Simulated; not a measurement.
# O2CoLi, HSE06: a self-consistent calculation at fixed positions

Program: an electronic-structure code (development build), plane waves with its own PAW datasets. The cell is strained, with displaced atoms. It was generated, and needn't be a real material.

## Input

Lengths are in Å, energies in eV and positions fractional. Keys for the starting density, mixing and convergence are left out.

```yaml
crystal:
  lattice:
    - [1.389175, 2.409067, -0.000571]
    - [-1.383236, 2.405638, 0.001319]
    - [-0.005126, -1.604183, 4.612735]
  atoms:
    - { symbol: O, position: [0.262352, 0.284872, 0.683834] }
    - { symbol: O, position: [0.770593, 0.764836, 0.325144] }
    - { symbol: Co, position: [0.009916, 0.981078, 0.990654], spin: 3.0 }
    - { symbol: Li, position: [0.501155, 0.50683, 0.512027] }
kpoints:
  mp_grid: { grid: [5, 5, 2], shift: [0, 0, 0] }
magnetization:
  spin_polarized: true
scf:
  occupations: { method: fermi_dirac }
hamiltonian:
  pseudopotentials: { kind: paw }
  xc: hse06
basis:
  ecutwfc: 420
```

## Result

The hybrid ran on the mesh above. Its free energy and density were then corrected to a 7×7×4 mesh, by adding the change that a PBE run showed between the two meshes.

- Free energy: -6461.2649 eV per cell, -1615.3162 eV per atom (its zero depends on the PAW datasets)
- Valence electrons: 32
- k-points at the start of the run: 26
- Spin: collinear
- Total spin moment of the cell: about 2.1 μB

Electrons near each atom are the smooth valence density's integral over a sphere (radii in Å: O 0.95, Co 1.39, Li 1.40). The spheres may overlap, only waves up to 11 Å⁻¹ are summed, and the values aren't ionic charges. The spin moments are the program's own, from other spheres that don't overlap.

| Atom | Electrons | Spin moment, μB |
|---|---|---|
| O 1 | 5.70 | -0.16 |
| O 2 | 5.60 | -0.31 |
| Co 3 | 16.40 | 2.39 |
| Li 4 | 6.47 | 0.00 |

Long-wave Fourier components of the smooth valence density, as its integral over the cell times exp(-iG·r), in electrons:

| h k l | d, Å | Re | Im |
|---|---|---|---|
| 0 0 1 | 4.613 | 7.53 | 1.16 |
| 1 1 -1 | 2.372 | 12.5 | -0.82 |
| 1 0 0 | 2.369 | 9.31 | -0.73 |
| 0 1 0 | 2.365 | 8.60 | 1.39 |
| 0 0 2 | 2.307 | 7.63 | 1.28 |
| 1 1 0 | 2.274 | 5.48 | 2.33 |
| 1 0 -1 | 2.272 | 5.72 | -0.66 |
| 0 1 -1 | 2.267 | 6.03 | 1.50 |
| 1 1 -2 | 1.976 | 14.4 | -1.15 |
| 1 0 1 | 1.974 | 16.2 | -0.84 |
| 0 1 1 | 1.973 | 16.2 | 0.52 |
| 1 1 1 | 1.817 | 9.29 | 0.60 |
| 1 0 -2 | 1.816 | 11.2 | -1.95 |
| 0 1 -2 | 1.812 | 11.6 | -0.57 |

This state isn't known to be the ground state. A hybrid can settle in a wrong state on a partly filled d or f shell, so these values are doubtful.
